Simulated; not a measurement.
# As4K4Li4, a composed functional: a self-consistent calculation at fixed positions

Program: an electronic-structure code (development build), plane waves with its own PAW datasets. The cell is a known structure type with other elements put in, at an estimated volume. It was generated, and needn't be a real material.

## Input

Lengths are in Å, energies in eV and positions fractional. Keys for the starting density, mixing and convergence are left out.

```yaml
crystal:
  lattice:
    - [7.768587, 0.0, 0.0]
    - [0.0, 4.588321, 0.0]
    - [0.0, 0.0, 8.169423]
  atoms:
    - { symbol: As, position: [0.27496, 0.25, 0.40622] }
    - { symbol: As, position: [0.22504, 0.75, 0.90622] }
    - { symbol: As, position: [0.77496, 0.25, 0.09378] }
    - { symbol: As, position: [0.72504, 0.75, 0.59378] }
    - { symbol: K, position: [0.00642, 0.25, 0.70636] }
    - { symbol: K, position: [0.49358, 0.75, 0.20636] }
    - { symbol: K, position: [0.50642, 0.25, 0.79364] }
    - { symbol: K, position: [0.99358, 0.75, 0.29364] }
    - { symbol: Li, position: [0.157, 0.25, 0.074] }
    - { symbol: Li, position: [0.343, 0.75, 0.574] }
    - { symbol: Li, position: [0.657, 0.25, 0.426] }
    - { symbol: Li, position: [0.843, 0.75, 0.926] }
kpoints:
  mp_grid: { grid: [3, 4, 3], shift: [0.0, 0.0, 0.5] }
magnetization:
  spin_polarized: false
scf:
  occupations: { method: fermi_dirac }
  lower_state_search: "off"
hamiltonian:
  pseudopotentials: { kind: paw }
  xc: { exchange: pbe, correlation: lda }
basis:
  ecutwfc: 420
```

## Result

- Free energy: -26639.4099 eV per cell, -2219.9508 eV per atom (its zero depends on the PAW datasets)
- Energy extrapolated to zero smearing: -26639.2022 eV per cell
- Valence electrons: 108
- k-points at the start of the run: 12
- Spin: not polarised

Electrons near each atom are the smooth valence density's integral over a sphere (radii in Å: As 1.40, K 1.40, Li 1.40). The spheres may overlap, only waves up to 11 Å⁻¹ are summed, and the values aren't ionic charges.

| Atom | Electrons |
|---|---|
| As 1 | 13.97 |
| As 2 | 13.97 |
| As 3 | 13.97 |
| As 4 | 13.97 |
| K 5 | 7.91 |
| K 6 | 7.91 |
| K 7 | 7.91 |
| K 8 | 7.91 |
| Li 9 | 2.59 |
| Li 10 | 2.59 |
| Li 11 | 2.59 |
| Li 12 | 2.59 |

Long-wave Fourier components of the smooth valence density, as its integral over the cell times exp(-iG·r), in electrons:

| h k l | d, Å | Re | Im |
|---|---|---|---|
| 1 0 1 | 5.630 | 3.91 | 0.00 |
| 1 0 -1 | 5.630 | 3.91 | 0.00 |
| 0 0 2 | 4.085 | 1.94 | 0.00 |
| 0 1 1 | 4.000 | -6.19 | 0.00 |
| 0 1 -1 | 4.000 | 6.19 | 0.00 |
| 2 0 0 | 3.884 | -23.6 | 0.00 |
| 1 0 2 | 3.615 | 35.5 | 0.00 |
| 1 0 -2 | 3.615 | -35.5 | 0.00 |
| 1 1 1 | 3.557 | 31.1 | 0.00 |
| 1 1 -1 | 3.557 | 31.1 | 0.00 |
| 1 -1 1 | 3.557 | -31.1 | 0.00 |
| 1 -1 -1 | 3.557 | -31.1 | 0.00 |
| 2 0 1 | 3.508 | 6.17 | 0.00 |
| 2 0 -1 | 3.508 | -6.17 | 0.00 |

This state isn't known to be the ground state.
